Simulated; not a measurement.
# H8ZnCl2N4, a composed functional: a self-consistent calculation at fixed positions

Program: an electronic-structure code (development build), plane waves with its own PAW datasets. The cell is a crystal's, with a point defect. It was generated, and needn't be a real material.

## Input

Lengths are in Å, energies in eV and positions fractional. Keys for the starting density, mixing and convergence are left out.

```yaml
crystal:
  lattice:
    - [4.480275, 3.894164, 0.028695]
    - [4.536158, -3.957596, -0.112965]
    - [1.146332, -0.078976, -4.15324]
  atoms:
    - { symbol: H, position: [0.332229, 0.997527, 0.460108] }
    - { symbol: H, position: [0.028996, 0.672745, 0.559627] }
    - { symbol: H, position: [0.669075, 0.016657, 0.564903] }
    - { symbol: Zn, position: [0.014276, 0.334408, 0.461428] }
    - { symbol: Cl, position: [0.274842, 0.270319, 0.019792] }
    - { symbol: Cl, position: [0.727242, 0.71474, 0.975531] }
    - { symbol: "N", position: [0.247006, 0.861455, 0.609366] }
    - { symbol: "N", position: [0.130855, 0.76013, 0.371413] }
    - { symbol: "N", position: [0.755772, 0.156731, 0.359863] }
    - { symbol: "N", position: [0.828134, 0.254366, 0.657955] }
    - { symbol: H, position: [0.39505, 0.735917, 0.640558] }
    - { symbol: H, position: [0.262343, 0.593295, 0.32597] }
    - { symbol: H, position: [0.620186, 0.26792, 0.330933] }
    - { symbol: H, position: [0.720947, 0.376058, 0.701782] }
    - { symbol: H, position: [0.01916, 0.988157, 0.998801] }
kpoints:
  mp_grid: { grid: [3, 3, 4], shift: [0.5, 0.0, 0.5] }
magnetization:
  spin_polarized: false
scf:
  occupations: { method: fermi_dirac }
  lower_state_search: "off"
hamiltonian:
  pseudopotentials: { kind: paw }
  xc: { exchange: rpbe, correlation: vwn5 }
basis:
  ecutwfc: 420
```

## Result

- Free energy: -7251.6163 eV per cell, -483.4411 eV per atom (its zero depends on the PAW datasets)
- Energy extrapolated to zero smearing: -7251.6160 eV per cell
- Valence electrons: 54
- k-points at the start of the run: 18
- Spin: not polarised

Electrons near each atom are the smooth valence density's integral over a sphere (radii in Å: H 0.66, Zn 1.40, Cl 1.28, N 1.02). The spheres may overlap, only waves up to 11 Å⁻¹ are summed, and the values aren't ionic charges.

| Atom | Electrons |
|---|---|
| H 1 | 0.94 |
| H 2 | 1.02 |
| H 3 | 0.75 |
| Zn 4 | 13.33 |
| Cl 5 | 6.28 |
| Cl 6 | 6.24 |
| N 7 | 5.18 |
| N 8 | 5.09 |
| N 9 | 5.15 |
| N 10 | 6.08 |
| H 11 | 0.86 |
| H 12 | 0.72 |
| H 13 | 1.06 |
| H 14 | 1.16 |
| H 15 | 0.33 |

Long-wave Fourier components of the smooth valence density, as its integral over the cell times exp(-iG·r), in electrons:

| h k l | d, Å | Re | Im |
|---|---|---|---|
| 0 1 0 | 5.830 | -1.12 | -8.85 |
| 1 0 0 | 5.806 | 13.6 | -0.18 |
| 1 1 0 | 4.335 | 0.20 | -7.54 |
| 0 0 1 | 4.140 | -12.6 | -1.81 |
| 1 -1 0 | 3.924 | -9.17 | 6.06 |
| 0 1 1 | 3.772 | -2.23 | 7.12 |
| 1 0 1 | 3.655 | -13.6 | -0.82 |
| 1 1 1 | 3.515 | -4.58 | 7.40 |
| 1 0 -1 | 3.144 | -9.53 | 3.57 |
| 0 1 -1 | 3.083 | 1.57 | 5.24 |
| 0 2 0 | 2.915 | -18.6 | 6.96 |
| 2 0 0 | 2.903 | -7.63 | -2.11 |
| 1 -1 -1 | 2.899 | 17.1 | -6.36 |
| 1 -1 1 | 2.800 | 19.7 | -5.69 |

This state isn't known to be the ground state.
